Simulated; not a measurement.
# CoO2H, PBE0: a self-consistent calculation at fixed positions

Program: an electronic-structure code (development build), plane waves with its own PAW datasets. The cell is strained, with displaced atoms. It was generated, and needn't be a real material.

## Input

Lengths are in Å, energies in eV and positions fractional. Keys for the starting density, mixing and convergence are left out.

```yaml
crystal:
  lattice:
    - [2.938627, 0.089924, -0.019291]
    - [-1.473442, 0.726484, 4.735513]
    - [1.391437, -2.384742, 0.011707]
  atoms:
    - { symbol: Co, position: [0.989581, 0.998573, 0.014621], spin: 3.0 }
    - { symbol: O, position: [0.404317, 0.215246, 0.397052] }
    - { symbol: O, position: [0.588227, 0.782622, 0.587396] }
    - { symbol: H, position: [0.496157, 0.498393, 0.497256] }
kpoints:
  mp_grid: { grid: [4, 2, 5], shift: [0, 0, 0] }
magnetization:
  spin_polarized: true
scf:
  occupations: { method: fermi_dirac }
hamiltonian:
  pseudopotentials: { kind: paw }
  xc: pbe0
basis:
  ecutwfc: 420
```

## Result

The hybrid ran on the mesh above. Its free energy and density were then corrected to a 7×4×7 mesh, by adding the change that a PBE run showed between the two meshes.

- Free energy: -6274.0786 eV per cell, -1568.5196 eV per atom (its zero depends on the PAW datasets)
- Valence electrons: 30
- k-points at the start of the run: 22
- Spin: collinear, with every site's spin moment under 0.01 μB

Electrons near each atom are the smooth valence density's integral over a sphere (radii in Å: Co 1.39, O 0.95, H 0.66). The spheres may overlap, only waves up to 11 Å⁻¹ are summed, and the values aren't ionic charges.

| Atom | Electrons |
|---|---|
| Co 1 | 17.55 |
| O 2 | 5.73 |
| O 3 | 5.74 |
| H 4 | 0.59 |

Long-wave Fourier components of the smooth valence density, as the integral over the cell of the density times exp(-iG·r), in electrons:

| h k l | d, Å | Re | Im |
|---|---|---|---|
| 0 1 0 | 4.732 | 16.2 | 0.14 |
| 1 0 0 | 2.533 | 4.32 | 0.58 |
| 1 -1 0 | 2.443 | 14.2 | 0.68 |
| 1 -1 1 | 2.409 | 4.43 | -0.81 |
| 0 0 1 | 2.398 | 4.35 | -1.31 |
| 0 2 0 | 2.366 | 4.44 | 0.11 |
| 1 0 1 | 2.310 | 13.8 | -0.06 |
| 0 1 -1 | 2.284 | 13.5 | 0.94 |
| 1 1 0 | 2.070 | 5.63 | 0.61 |
| 0 1 1 | 2.018 | 5.48 | -1.04 |
| 1 -2 1 | 2.015 | 5.46 | -0.69 |
| 1 -2 0 | 1.929 | 14.6 | 0.50 |
| 1 1 1 | 1.851 | 13.9 | 0.24 |
| 0 2 -1 | 1.830 | 13.6 | 0.79 |

This state isn't known to be the ground state. A hybrid can settle in a wrong state on a partly filled d or f shell, so these values are doubtful.
